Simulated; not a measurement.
# H3LiEu, PBE: a self-consistent calculation at fixed positions

Program: an electronic-structure code (development build), plane waves with its own PAW datasets. The cell is strained, with displaced atoms. It was generated, and needn't be a real material.

## Input

Lengths are in Å, energies in eV and positions fractional. Keys for the starting density, mixing and convergence are left out.

```yaml
crystal:
  lattice:
    - [4.023421, 0.080548, 0.086478]
    - [0.080548, 3.854268, -0.03573]
    - [0.086478, -0.03573, 3.747828]
  atoms:
    - { symbol: H, position: [0.483273, 0.990046, 0.999436] }
    - { symbol: H, position: [0.985362, 0.491185, 0.001512] }
    - { symbol: H, position: [0.999494, 0.982221, 0.466821] }
    - { symbol: Li, position: [0.005656, 0.014193, 0.017755] }
    - { symbol: Eu, position: [0.484021, 0.491839, 0.48794] }
kpoints:
  mp_grid: { grid: [5, 5, 5], shift: [0.0, 0.0, 0.0] }
magnetization:
  spin_polarized: false
scf:
  occupations: { method: fermi_dirac }
  lower_state_search: "off"
hamiltonian:
  pseudopotentials: { kind: paw }
  xc: pbe
basis:
  ecutwfc: 420
```

## Result

- Free energy: -9014.2336 eV per cell, -1802.8467 eV per atom (its zero depends on the PAW datasets)
- Energy extrapolated to zero smearing: -9013.8466 eV per cell
- Valence electrons: 23
- k-points at the start of the run: 63
- Spin: not polarised

Electrons near each atom are the smooth valence density's integral over a sphere (radii in Å: H 0.66, Li 1.40, Eu 1.40). The spheres may overlap, only waves up to 11 Å⁻¹ are summed, and the values aren't ionic charges.

| Atom | Electrons |
|---|---|
| H 1 | 0.62 |
| H 2 | 0.63 |
| H 3 | 0.63 |
| Li 4 | 3.07 |
| Eu 5 | 14.69 |

Long-wave Fourier components of the smooth valence density, as its integral over the cell times exp(-iG·r), in electrons:

| h k l | d, Å | Re | Im |
|---|---|---|---|
| 1 0 0 | 4.018 | -8.80 | -1.30 |
| 0 1 0 | 3.851 | -8.60 | -0.69 |
| 0 0 1 | 3.744 | -8.40 | -1.30 |
| 1 1 0 | 2.840 | 10.2 | 1.01 |
| 1 0 1 | 2.803 | 10.0 | 1.15 |
| 1 -1 0 | 2.724 | 9.93 | 0.40 |
| 0 1 -1 | 2.712 | 9.86 | -0.11 |
| 1 0 -1 | 2.680 | 9.79 | 0.49 |
| 0 1 1 | 2.658 | 9.62 | 0.53 |
| 1 1 1 | 2.281 | -7.18 | -2.37 |
| 1 -1 1 | 2.252 | -7.15 | -1.07 |
| 1 1 -1 | 2.244 | -7.13 | -0.69 |
| 1 -1 -1 | 2.157 | -6.71 | 0.56 |
| 2 0 0 | 2.009 | 8.80 | 1.29 |

This state isn't known to be the ground state.
